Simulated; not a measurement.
# Au2Cs2Cl6, PBE: a self-consistent calculation at fixed positions

Program: an electronic-structure code (development build), plane waves with its own PAW datasets. The cell is a slab in vacuum. It was generated, and needn't be a real material.

## Input

Lengths are in Å, energies in eV and positions fractional. Keys for the starting density, mixing and convergence are left out.

```yaml
crystal:
  lattice:
    - [7.677794, 0.0, 0.0]
    - [3.795526, 6.744325, 0.0]
    - [0.0, 0.0, 19.291678]
  atoms:
    - { symbol: Au, position: [0.02378, 0.025343, 0.033045] }
    - { symbol: Au, position: [0.696062, 0.672192, 0.204876] }
    - { symbol: Cs, position: [0.350946, 0.387442, 0.123886] }
    - { symbol: Cs, position: [0.045829, 0.056754, 0.302304] }
    - { symbol: Cl, position: [0.55946, 0.047675, 0.272758] }
    - { symbol: Cl, position: [0.871429, 0.514849, 0.120582] }
    - { symbol: Cl, position: [0.35584, 0.860023, 0.115246] }
    - { symbol: Cl, position: [0.901791, 0.849123, 0.126249] }
    - { symbol: Cl, position: [0.065321, 0.554515, 0.284485] }
    - { symbol: Cl, position: [0.516668, 0.551148, 0.283704] }
kpoints:
  mp_grid: { grid: [3, 3, 1], shift: [0.5, 0.0, 0.0] }
magnetization:
  spin_polarized: false
scf:
  occupations: { method: methfessel_paxton, width: 0.0304 }
  lower_state_search: "off"
hamiltonian:
  pseudopotentials: { kind: paw }
  xc: pbe
basis:
  ecutwfc: 420
```

## Result

- Free energy: -44122.0693 eV per cell, -4412.2069 eV per atom (its zero depends on the PAW datasets)
- Energy extrapolated to zero smearing: -44122.0684 eV per cell
- Valence electrons: 98
- k-points at the start of the run: 5
- Spin: not polarised

Electrons near each atom are the smooth valence density's integral over a sphere (radii in Å: Au 1.40, Cs 1.40, Cl 1.28). The spheres may overlap, only waves up to 11 Å⁻¹ are summed, and the values aren't ionic charges.

| Atom | Electrons |
|---|---|
| Au 1 | 17.52 |
| Au 2 | 17.81 |
| Cs 3 | 6.68 |
| Cs 4 | 6.66 |
| Cl 5 | 6.07 |
| Cl 6 | 6.42 |
| Cl 7 | 6.08 |
| Cl 8 | 6.07 |
| Cl 9 | 6.05 |
| Cl 10 | 6.11 |

Long-wave Fourier components of the smooth valence density, as the integral over the cell of the density times exp(-iG·r), in electrons:

| h k l | d, Å | Re | Im |
|---|---|---|---|
| 0 0 1 | 19.292 | 38.0 | -70.9 |
| 0 0 2 | 9.646 | -22.2 | -32.3 |
| 0 1 0 | 6.744 | 5.69 | 18.1 |
| 1 0 0 | 6.691 | 12.8 | 9.54 |
| 1 1 0 | 6.654 | 2.59 | -13.2 |
| 0 0 3 | 6.431 | 0.21 | 1.54 |
| 0 1 1 | 6.367 | 28.6 | 12.4 |
| 0 1 -1 | 6.367 | -6.31 | -0.24 |
| 1 0 1 | 6.322 | 26.2 | 1.70 |
| 1 0 -1 | 6.322 | 2.62 | -0.02 |
| 1 1 1 | 6.290 | -0.17 | 2.35 |
| 1 1 -1 | 6.290 | 17.5 | -15.2 |
| 0 1 2 | 5.527 | 33.5 | -12.4 |
| 0 1 -2 | 5.527 | 8.71 | -15.2 |

This state isn't known to be the ground state.
